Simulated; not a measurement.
# Pd4Sm4Pb2, PBE: a self-consistent calculation at fixed positions

Program: an electronic-structure code (development build), plane waves with its own PAW datasets. The cell is strained, with displaced atoms. It was generated, and needn't be a real material.

## Input

Lengths are in Å, energies in eV and positions fractional. Keys for the starting density, mixing and convergence are left out.

```yaml
crystal:
  lattice:
    - [7.657304, -0.011725, 0.042086]
    - [-0.011725, 7.65681, -0.03279]
    - [0.020256, -0.015782, 3.662555]
  atoms:
    - { symbol: Pd, position: [0.36688, 0.879083, 0.99631] }
    - { symbol: Pd, position: [0.123356, 0.363044, 0.011364] }
    - { symbol: Pd, position: [0.610626, 0.099714, 0.931399] }
    - { symbol: Pd, position: [0.851312, 0.621312, 0.013743] }
    - { symbol: Sm, position: [0.213291, 0.695382, 0.493735] }
    - { symbol: Sm, position: [0.335638, 0.174978, 0.548384] }
    - { symbol: Sm, position: [0.789554, 0.378269, 0.502535] }
    - { symbol: Sm, position: [0.671795, 0.827561, 0.489233] }
    - { symbol: Pb, position: [0.970536, 0.015414, 0.959486] }
    - { symbol: Pb, position: [0.496218, 0.487793, 0.004643] }
kpoints:
  mp_grid: { grid: [3, 3, 5], shift: [0.0, 0.5, 0.0] }
magnetization:
  spin_polarized: false
scf:
  occupations: { method: fermi_dirac }
  lower_state_search: "off"
hamiltonian:
  pseudopotentials: { kind: paw }
  xc: pbe
basis:
  ecutwfc: 420
```

## Result

- Free energy: -84669.7878 eV per cell, -8466.9788 eV per atom (its zero depends on the PAW datasets)
- Energy extrapolated to zero smearing: -84668.3159 eV per cell
- Valence electrons: 164
- k-points at the start of the run: 23
- Spin: not polarised

Electrons near each atom are the smooth valence density's integral over a sphere (radii in Å: Pd 1.40, Sm 1.40, Pb 1.40). The spheres may overlap, only waves up to 11 Å⁻¹ are summed, and the values aren't ionic charges.

| Atom | Electrons |
|---|---|
| Pd 1 | 17.63 |
| Pd 2 | 17.33 |
| Pd 3 | 17.56 |
| Pd 4 | 17.51 |
| Sm 5 | 13.89 |
| Sm 6 | 13.92 |
| Sm 7 | 13.92 |
| Sm 8 | 13.93 |
| Pb 9 | 12.11 |
| Pb 10 | 12.27 |

Long-wave Fourier components of the smooth valence density, as its integral over the cell times exp(-iG·r), in electrons:

| h k l | d, Å | Re | Im |
|---|---|---|---|
| 1 0 0 | 7.657 | -9.67 | 2.32 |
| 0 1 0 | 7.657 | 0.70 | 1.85 |
| 1 -1 0 | 5.422 | -15.7 | -3.05 |
| 1 1 0 | 5.406 | -20.5 | -5.77 |
| 2 0 0 | 3.829 | -14.5 | 4.14 |
| 0 2 0 | 3.828 | 1.94 | 4.27 |
| 0 0 1 | 3.662 | 29.2 | 7.97 |
| 2 -1 0 | 3.428 | 19.3 | 8.86 |
| 1 -2 0 | 3.428 | -8.23 | 12.6 |
| 2 1 0 | 3.420 | -4.51 | -10.0 |
| 1 2 0 | 3.420 | 6.56 | 13.7 |
| 1 0 1 | 3.318 | 2.66 | -4.46 |
| 0 1 -1 | 3.315 | -4.40 | -12.1 |
| 0 1 1 | 3.293 | 8.98 | 6.18 |

This state isn't known to be the ground state.
